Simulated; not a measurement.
# Cd3LiAs2, ωPBEh: a self-consistent calculation at fixed positions

Program: an electronic-structure code (development build), plane waves with its own PAW datasets. The cell is a crystal's, with a point defect. It was generated, and needn't be a real material.

## Input

Lengths are in Å, energies in eV and positions fractional. Keys for the starting density, mixing and convergence are left out.

```yaml
crystal:
  lattice:
    - [4.256584, -0.003433, 0.014447]
    - [-0.003433, 4.323937, -0.003405]
    - [0.024093, -0.005678, 7.178042]
  atoms:
    - { symbol: Cd, position: [0.007941, 0.019221, 0.002257] }
    - { symbol: Cd, position: [0.519894, 0.496633, 0.018104] }
    - { symbol: Li, position: [0.491215, 0.984862, 0.669931] }
    - { symbol: Cd, position: [0.973747, 0.514847, 0.336587] }
    - { symbol: As, position: [0.500029, 0.998229, 0.215426] }
    - { symbol: As, position: [0.995918, 0.510032, 0.795914] }
kpoints:
  mp_grid: { grid: [3, 3, 2], shift: [0, 0, 0] }
magnetization:
  spin_polarized: false
scf:
  occupations: { method: methfessel_paxton, width: 0.0945 }
hamiltonian:
  pseudopotentials: { kind: paw }
  xc: wpbeh
basis:
  ecutwfc: 420
```

## Result

The hybrid ran on the mesh above. Its free energy and density were then corrected to a 4×4×3 mesh, by adding the change that a PBE run showed between the two meshes.

- Free energy: -34684.8481 eV per cell, -5780.8080 eV per atom (its zero depends on the PAW datasets)
- Valence electrons: 93
- k-points at the start of the run: 10
- Spin: not polarised

Electrons near each atom are the smooth valence density's integral over a sphere (radii in Å: Cd 1.40, Li 1.40, As 1.40). The spheres may overlap, only waves up to 11 Å⁻¹ are summed, and the values aren't ionic charges.

| Atom | Electrons |
|---|---|
| Cd 1 | 18.97 |
| Cd 2 | 18.99 |
| Li 3 | 2.30 |
| Cd 4 | 18.62 |
| As 5 | 14.18 |
| As 6 | 14.15 |

Long-wave Fourier components of the smooth valence density, as its integral over the cell times exp(-iG·r), in electrons:

| h k l | d, Å | Re | Im |
|---|---|---|---|
| 0 0 1 | 7.178 | 32.8 | -16.1 |
| 0 1 0 | 4.324 | -14.2 | 0.33 |
| 1 0 0 | 4.256 | 13.9 | 4.04 |
| 0 1 -1 | 3.706 | 5.68 | 3.19 |
| 0 1 1 | 3.701 | 6.48 | -8.65 |
| 1 0 1 | 3.672 | -3.65 | 8.98 |
| 1 0 -1 | 3.650 | -7.93 | -9.01 |
| 0 0 2 | 3.589 | 1.89 | 9.23 |
| 1 -1 0 | 3.036 | -8.23 | -5.19 |
| 1 1 0 | 3.031 | -8.74 | -4.69 |
| 1 -1 1 | 2.802 | 25.7 | 8.23 |
| 1 1 1 | 2.796 | 26.7 | 5.22 |
| 1 -1 -1 | 2.790 | 29.9 | -7.21 |
| 1 1 -1 | 2.788 | 29.0 | -10.8 |

This state isn't known to be the ground state.
